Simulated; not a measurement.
# Ni2TbP2, PBE: a self-consistent calculation at fixed positions

Program: an electronic-structure code (development build), plane waves with its own PAW datasets. The cell is strained, with displaced atoms. It was generated, and needn't be a real material.

## Input

Lengths are in Å, energies in eV and positions fractional. Keys for the starting density, mixing and convergence are left out.

```yaml
crystal:
  lattice:
    - [-0.059871, 3.817915, 0.070702]
    - [3.869483, -0.059871, 0.02788]
    - [1.87108, 1.793497, -4.833572]
  atoms:
    - { symbol: Ni, position: [0.749271, 0.238352, 0.517377] }
    - { symbol: Ni, position: [0.249696, 0.720008, 0.506353] }
    - { symbol: Tb, position: [0.018251, 0.029621, 0.019773] }
    - { symbol: P, position: [0.394052, 0.380964, 0.288418] }
    - { symbol: P, position: [0.605571, 0.604408, 0.768939] }
kpoints:
  mp_grid: { grid: [5, 5, 4], shift: [0.5, 0.5, 0.0] }
magnetization:
  spin_polarized: false
scf:
  occupations: { method: fermi_dirac }
  lower_state_search: "off"
hamiltonian:
  pseudopotentials: { kind: paw }
  xc: pbe
basis:
  ecutwfc: 420
```

## Result

- Free energy: -23134.1018 eV per cell, -4626.8204 eV per atom (its zero depends on the PAW datasets)
- Energy extrapolated to zero smearing: -23133.6947 eV per cell
- Valence electrons: 65
- k-points at the start of the run: 51
- Spin: not polarised

Electrons near each atom are the smooth valence density's integral over a sphere (radii in Å: Ni 1.38, Tb 1.40, P 1.39). The spheres may overlap, only waves up to 11 Å⁻¹ are summed, and the values aren't ionic charges.

| Atom | Electrons |
|---|---|
| Ni 1 | 18.26 |
| Ni 2 | 18.29 |
| Tb 3 | 16.98 |
| P 4 | 5.29 |
| P 5 | 4.93 |

Long-wave Fourier components of the smooth valence density, as the integral over the cell of the density times exp(-iG·r), in electrons:

| h k l | d, Å | Re | Im |
|---|---|---|---|
| 0 0 1 | 4.880 | -17.2 | 0.55 |
| 0 1 0 | 3.614 | 7.53 | -2.88 |
| 1 0 0 | 3.598 | 9.19 | -1.53 |
| 0 1 1 | 3.577 | 12.4 | -3.51 |
| 1 0 1 | 3.510 | 9.04 | -2.55 |
| 1 -1 0 | 2.760 | -12.2 | 3.99 |
| 1 1 1 | 2.674 | -13.4 | -6.26 |
| 1 0 -1 | 2.521 | 12.4 | 0.43 |
| 0 1 -1 | 2.508 | 12.0 | -0.16 |
| 0 1 2 | 2.471 | 7.44 | -4.64 |
| 0 0 2 | 2.440 | 31.4 | -5.19 |
| 1 0 2 | 2.432 | 12.2 | -4.27 |
| 1 -1 -1 | 2.418 | 33.4 | 0.56 |
| 1 -1 1 | 2.386 | 32.7 | -5.26 |

This state isn't known to be the ground state. Spin polarisation was switched off, and a magnetic state may lie much lower.
